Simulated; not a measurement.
# IrOYb3, r2SCAN with spin-orbit coupling: a self-consistent calculation at fixed positions

Program: an electronic-structure code (development build), plane waves with its own PAW datasets. The cell is a known structure type with other elements put in, at an estimated volume. It was generated, and needn't be a real material.

## Input

Lengths are in Å, energies in eV and positions fractional. Keys for the starting density, mixing and convergence are left out.

```yaml
crystal:
  lattice:
    - [4.63553, 0.0, 0.0]
    - [0.0, 4.63553, 0.0]
    - [0.0, 0.0, 4.63553]
  atoms:
    - { symbol: Ir, position: [0.0, 0.0, 0.0], spin: 1, spin_axis: [1.0, 0.0, 0.0] }
    - { symbol: O, position: [0.5, 0.5, 0.5] }
    - { symbol: Yb, position: [0.0, 0.5, 0.5], spin: 1, spin_axis: [1.0, 0.0, 0.0] }
    - { symbol: Yb, position: [0.5, 0.0, 0.5], spin: 1, spin_axis: [1.0, 0.0, 0.0] }
    - { symbol: Yb, position: [0.5, 0.5, 0.0], spin: 1, spin_axis: [1.0, 0.0, 0.0] }
kpoints:
  mp_grid: { grid: [4, 4, 4], shift: [0.0, 0.0, 0.0] }
magnetization:
  noncollinear: true
  spin_orbit: true
scf:
  occupations: { method: fermi_dirac }
hamiltonian:
  pseudopotentials: { kind: paw_fr }
  xc: r2scan
basis:
  ecutwfc: 500
```

## Result

- Free energy: -53843.3890 eV per cell, -10768.6778 eV per atom (its zero depends on the PAW datasets)
- Energy extrapolated to zero smearing: -53843.1892 eV per cell
- Valence electrons: 95
- k-points at the start of the run: 18
- Spin: spinor wavefunctions, with every site's spin moment under 0.01 μB

Electrons near each atom are the smooth valence density's integral over a sphere (radii in Å: Ir 1.40, O 0.95, Yb 1.40). The spheres may overlap, only waves up to 11 Å⁻¹ are summed, and the values aren't ionic charges.

| Atom | Electrons |
|---|---|
| Ir 1 | 15.76 |
| O 2 | 5.81 |
| Yb 3 | 22.12 |
| Yb 4 | 22.12 |
| Yb 5 | 22.12 |

Long-wave Fourier components of the smooth valence density, as its integral over the cell times exp(-iG·r), in electrons:

| h k l | d, Å | Re | Im |
|---|---|---|---|
| 0 0 1 | 4.636 | -11.6 | 0.00 |
| 0 1 0 | 4.636 | -11.6 | 0.00 |
| 1 0 0 | 4.636 | -11.6 | 0.00 |
| 0 1 1 | 3.278 | -1.71 | 0.00 |
| 0 1 -1 | 3.278 | -1.71 | 0.00 |
| 1 0 1 | 3.278 | -1.71 | 0.00 |
| 1 0 -1 | 3.278 | -1.71 | 0.00 |
| 1 1 0 | 3.278 | -1.71 | 0.00 |
| 1 -1 0 | 3.278 | -1.71 | 0.00 |
| 1 1 1 | 2.676 | 50.3 | 0.00 |
| 1 1 -1 | 2.676 | 50.3 | 0.00 |
| 1 -1 1 | 2.676 | 50.3 | 0.00 |
| 1 -1 -1 | 2.676 | 50.3 | 0.00 |
| 0 0 2 | 2.318 | 52.0 | 0.00 |

This state isn't known to be the ground state.
